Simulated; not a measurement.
# Ag4Ga4S8, PBE: a self-consistent calculation at fixed positions

Program: an electronic-structure code (development build), plane waves with its own PAW datasets. The cell is strained, with displaced atoms. It was generated, and needn't be a real material.

## Input

Lengths are in Å, energies in eV and positions fractional. Keys for the starting density, mixing and convergence are left out.

```yaml
crystal:
  lattice:
    - [-2.840711, 2.976331, 5.104181]
    - [5.815958, 0.002366, 0.073982]
    - [2.845442, 8.742636, -4.997221]
  atoms:
    - { symbol: Ag, position: [0.995403, 0.993839, 0.998857] }
    - { symbol: Ag, position: [0.495456, 0.995425, 0.495806] }
    - { symbol: Ag, position: [0.133005, 0.276411, 0.620084] }
    - { symbol: Ag, position: [0.619388, 0.242882, 0.124841] }
    - { symbol: Ga, position: [0.246218, 0.50165, 0.245319] }
    - { symbol: Ga, position: [0.743036, 0.496402, 0.754203] }
    - { symbol: Ga, position: [0.379847, 0.741586, 0.87999] }
    - { symbol: Ga, position: [0.868499, 0.743971, 0.374531] }
    - { symbol: S, position: [0.309764, 0.399742, 0.067675] }
    - { symbol: S, position: [0.816674, 0.407798, 0.565525] }
    - { symbol: S, position: [0.164524, 0.114829, 0.426641] }
    - { symbol: S, position: [0.674693, 0.126556, 0.92176] }
    - { symbol: S, position: [0.061104, 0.838569, 0.817303] }
    - { symbol: S, position: [0.5587, 0.845153, 0.310843] }
    - { symbol: S, position: [0.447128, 0.630582, 0.699311] }
    - { symbol: S, position: [0.951553, 0.6321, 0.20364] }
kpoints:
  mp_grid: { grid: [3, 4, 2], shift: [0.5, 0.0, 0.0] }
magnetization:
  spin_polarized: false
scf:
  occupations: { method: fermi_dirac }
  lower_state_search: "off"
hamiltonian:
  pseudopotentials: { kind: paw }
  xc: pbe
basis:
  ecutwfc: 420
```

## Result

- Free energy: -52718.6682 eV per cell, -3294.9168 eV per atom (its zero depends on the PAW datasets)
- Energy extrapolated to zero smearing: -52718.6680 eV per cell
- Valence electrons: 176
- k-points at the start of the run: 14
- Spin: not polarised

Electrons near each atom are the smooth valence density's integral over a sphere (radii in Å: Ag 1.40, Ga 1.40, S 1.32). The spheres may overlap, only waves up to 11 Å⁻¹ are summed, and the values aren't ionic charges.

| Atom | Electrons |
|---|---|
| Ag 1 | 18.08 |
| Ag 2 | 18.07 |
| Ag 3 | 18.09 |
| Ag 4 | 18.06 |
| Ga 5 | 12.20 |
| Ga 6 | 12.18 |
| Ga 7 | 12.17 |
| Ga 8 | 12.23 |
| S 9 | 5.44 |
| S 10 | 5.40 |
| S 11 | 5.37 |
| S 12 | 5.42 |
| S 13 | 5.37 |
| S 14 | 5.42 |
| S 15 | 5.42 |
| S 16 | 5.42 |

Long-wave Fourier components of the smooth valence density, as the integral over the cell of the density times exp(-iG·r), in electrons:

| h k l | d, Å | Re | Im |
|---|---|---|---|
| 0 0 1 | 10.087 | 0.55 | -1.09 |
| 1 0 0 | 5.940 | -1.32 | -0.57 |
| 1 0 1 | 5.124 | 7.44 | 9.06 |
| 1 0 -1 | 5.112 | 0.09 | 1.41 |
| 0 1 0 | 5.111 | 5.36 | -6.34 |
| 0 1 1 | 5.086 | 1.99 | -2.58 |
| 0 0 2 | 5.043 | 9.64 | -7.33 |
| 1 -1 0 | 5.029 | -1.28 | 1.71 |
| 1 -1 -1 | 5.000 | 9.95 | -8.82 |
| 0 1 -1 | 4.168 | 1.36 | 3.14 |
| 0 1 2 | 4.128 | 0.03 | 2.91 |
| 1 -1 1 | 4.126 | 0.12 | -0.76 |
| 1 -1 -2 | 4.078 | -1.57 | -0.32 |
| 1 0 2 | 3.850 | -2.04 | -1.01 |

This state isn't known to be the ground state.
